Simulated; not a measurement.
# NdO3Al, a composed functional: a self-consistent calculation at fixed positions

Program: an electronic-structure code (development build), plane waves with its own PAW datasets. The cell is a known structure type with other elements put in, at an estimated volume. It was generated, and needn't be a real material.

## Input

Lengths are in Å, energies in eV and positions fractional. Keys for the starting density, mixing and convergence are left out.

```yaml
crystal:
  lattice:
    - [3.83176566, 0.0, 0.0]
    - [0.0, 3.83176566, 0.0]
    - [0.0, 0.0, 3.83176566]
  atoms:
    - { symbol: Nd, position: [0.5, 0.5, 0.5] }
    - { symbol: O, position: [0.5, 0.0, 0.0] }
    - { symbol: O, position: [0.0, 0.5, 0.0] }
    - { symbol: O, position: [0.0, 0.0, 0.5] }
    - { symbol: Al, position: [0.0, 0.0, 0.0] }
kpoints:
  mp_grid: { grid: [5, 5, 5], shift: [0.0, 0.0, 0.0] }
magnetization:
  spin_polarized: false
scf:
  occupations: { method: fermi_dirac }
  lower_state_search: "off"
hamiltonian:
  pseudopotentials: { kind: paw }
  xc: { exchange: { rpbe: 0.31, slater: 0.69 }, correlation: lyp }
basis:
  ecutwfc: 420
```

## Result

- Free energy: -9336.3034 eV per cell, -1867.2607 eV per atom (its zero depends on the PAW datasets)
- Energy extrapolated to zero smearing: -9335.9883 eV per cell
- Valence electrons: 35
- k-points at the start of the run: 10
- Spin: not polarised

Electrons near each atom are the smooth valence density's integral over a sphere (radii in Å: Nd 1.40, O 0.95, Al 1.40). The spheres may overlap, only waves up to 11 Å⁻¹ are summed, and the values aren't ionic charges.

| Atom | Electrons |
|---|---|
| Nd 1 | 11.37 |
| O 2 | 5.72 |
| O 3 | 5.72 |
| O 4 | 5.72 |
| Al 5 | 3.81 |

Long-wave Fourier components of the smooth valence density, as the integral over the cell of the density times exp(-iG·r), in electrons:

| h k l | d, Å | Re | Im |
|---|---|---|---|
| 0 0 1 | 3.832 | -2.31 | 0.00 |
| 0 1 0 | 3.832 | -2.31 | 0.00 |
| 1 0 0 | 3.832 | -2.31 | 0.00 |
| 0 1 1 | 2.709 | 1.76 | 0.00 |
| 0 1 -1 | 2.709 | 1.76 | 0.00 |
| 1 0 1 | 2.709 | 1.76 | 0.00 |
| 1 0 -1 | 2.709 | 1.76 | 0.00 |
| 1 1 0 | 2.709 | 1.76 | 0.00 |
| 1 -1 0 | 2.709 | 1.76 | 0.00 |
| 1 1 1 | 2.212 | -14.4 | 0.00 |
| 1 1 -1 | 2.212 | -14.4 | 0.00 |
| 1 -1 1 | 2.212 | -14.4 | 0.00 |
| 1 -1 -1 | 2.212 | -14.4 | 0.00 |
| 0 0 2 | 1.916 | 11.2 | 0.00 |

This state isn't known to be the ground state. Spin polarisation was switched off, and a magnetic state may lie much lower.
